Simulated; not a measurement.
# PbLi, r2SCAN: a self-consistent calculation at fixed positions

Program: an electronic-structure code (development build), plane waves with its own PAW datasets. The cell matches entry 1522614 of the Crystallography Open Database, at 1.003 times its volume per atom.

## Input

Lengths are in Å, energies in eV and positions fractional. Keys for the starting density, mixing and convergence are left out.

```yaml
crystal:
  lattice:
    - [3.525194, 0.0, 0.0]
    - [0.0, 3.525194, 0.0]
    - [0.0, 0.0, 3.525194]
  atoms:
    - { symbol: Pb, position: [0.0, 0.0, 0.0] }
    - { symbol: Li, position: [0.5, 0.5, 0.5] }
kpoints:
  mp_grid: { grid: [5, 5, 5], shift: [0.0, 0.0, 0.0] }
magnetization:
  spin_polarized: false
scf:
  occupations: { method: fermi_dirac }
  lower_state_search: "off"
hamiltonian:
  pseudopotentials: { kind: paw }
  xc: r2scan
basis:
  ecutwfc: 500
```

## Result

- Free energy: -12126.5442 eV per cell, -6063.2721 eV per atom (its zero depends on the PAW datasets)
- Energy extrapolated to zero smearing: -12126.5296 eV per cell
- Valence electrons: 17
- k-points at the start of the run: 10
- Spin: not polarised

Electrons near each atom are the smooth valence density's integral over a sphere (radii in Å: Pb 1.40, Li 1.40). The spheres may overlap, only waves up to 11 Å⁻¹ are summed, and the values aren't ionic charges.

| Atom | Electrons |
|---|---|
| Pb 1 | 12.05 |
| Li 2 | 2.61 |

Long-wave Fourier components of the smooth valence density, as its integral over the cell times exp(-iG·r), in electrons:

| h k l | d, Å | Re | Im |
|---|---|---|---|
| 0 0 1 | 3.525 | 6.74 | 0.00 |
| 0 1 0 | 3.525 | 6.74 | 0.00 |
| 1 0 0 | 3.525 | 6.74 | 0.00 |
| 0 1 1 | 2.493 | 7.60 | 0.00 |
| 0 1 -1 | 2.493 | 7.60 | 0.00 |
| 1 0 1 | 2.493 | 7.60 | 0.00 |
| 1 0 -1 | 2.493 | 7.60 | 0.00 |
| 1 1 0 | 2.493 | 7.60 | 0.00 |
| 1 -1 0 | 2.493 | 7.60 | 0.00 |
| 1 1 1 | 2.035 | 2.86 | 0.00 |
| 1 1 -1 | 2.035 | 2.86 | 0.00 |
| 1 -1 1 | 2.035 | 2.86 | 0.00 |
| 1 -1 -1 | 2.035 | 2.86 | 0.00 |
| 0 0 2 | 1.763 | 4.75 | 0.00 |

This state isn't known to be the ground state.
